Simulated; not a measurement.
# Li2S2H2, PBE: a self-consistent calculation at fixed positions

Program: an electronic-structure code (development build), plane waves with its own PAW datasets. The cell is strained, with displaced atoms. It was generated, and needn't be a real material.

## Input

Lengths are in Å, energies in eV and positions fractional. Keys for the starting density, mixing and convergence are left out.

```yaml
crystal:
  lattice:
    - [-6.106883, 0.016739, 0.031128]
    - [-0.006303, -2.807391, 2.756046]
    - [-0.021578, 2.783958, 2.732172]
  atoms:
    - { symbol: Li, position: [0.528229, 0.519025, 0.469988] }
    - { symbol: Li, position: [0.983799, 0.516145, 0.491915] }
    - { symbol: S, position: [0.231583, 0.452549, 0.026202] }
    - { symbol: S, position: [0.758293, 0.994239, 0.428733] }
    - { symbol: H, position: [0.703714, 0.987877, 0.110867] }
    - { symbol: H, position: [0.234973, 0.132664, 0.984761] }
kpoints:
  mp_grid: { grid: [3, 5, 5], shift: [0.5, 0.5, 0.0] }
magnetization:
  spin_polarized: false
scf:
  occupations: { method: fermi_dirac }
  lower_state_search: "off"
hamiltonian:
  pseudopotentials: { kind: paw }
  xc: pbe
basis:
  ecutwfc: 420
```

## Result

- Free energy: -2249.5155 eV per cell, -374.9192 eV per atom (its zero depends on the PAW datasets)
- Energy extrapolated to zero smearing: -2249.5155 eV per cell
- Valence electrons: 20
- k-points at the start of the run: 38
- Spin: not polarised

Electrons near each atom are the smooth valence density's integral over a sphere (radii in Å: Li 1.40, S 1.32, H 0.66). The spheres may overlap, only waves up to 11 Å⁻¹ are summed, and the values aren't ionic charges.

| Atom | Electrons |
|---|---|
| Li 1 | 2.75 |
| Li 2 | 2.90 |
| S 3 | 5.61 |
| S 4 | 5.63 |
| H 5 | 0.81 |
| H 6 | 0.84 |

Long-wave Fourier components of the smooth valence density, as its integral over the cell times exp(-iG·r), in electrons:

| h k l | d, Å | Re | Im |
|---|---|---|---|
| 1 0 0 | 6.107 | 0.72 | 0.64 |
| 0 1 0 | 3.933 | -2.94 | -1.06 |
| 0 0 1 | 3.900 | -2.69 | -3.24 |
| 1 1 0 | 3.312 | -2.08 | 5.59 |
| 1 0 1 | 3.304 | 1.53 | -6.39 |
| 1 -1 0 | 3.302 | 1.28 | 5.95 |
| 1 0 -1 | 3.270 | -1.35 | -6.70 |
| 2 0 0 | 3.053 | -2.82 | -1.07 |
| 0 1 -1 | 2.796 | -0.06 | -1.00 |
| 0 1 1 | 2.744 | 0.10 | -2.11 |
| 1 -1 1 | 2.547 | 2.07 | 0.35 |
| 1 1 -1 | 2.537 | -2.55 | 0.48 |
| 1 1 1 | 2.513 | 0.23 | 0.47 |
| 1 -1 -1 | 2.493 | -0.87 | 0.96 |

This state isn't known to be the ground state.
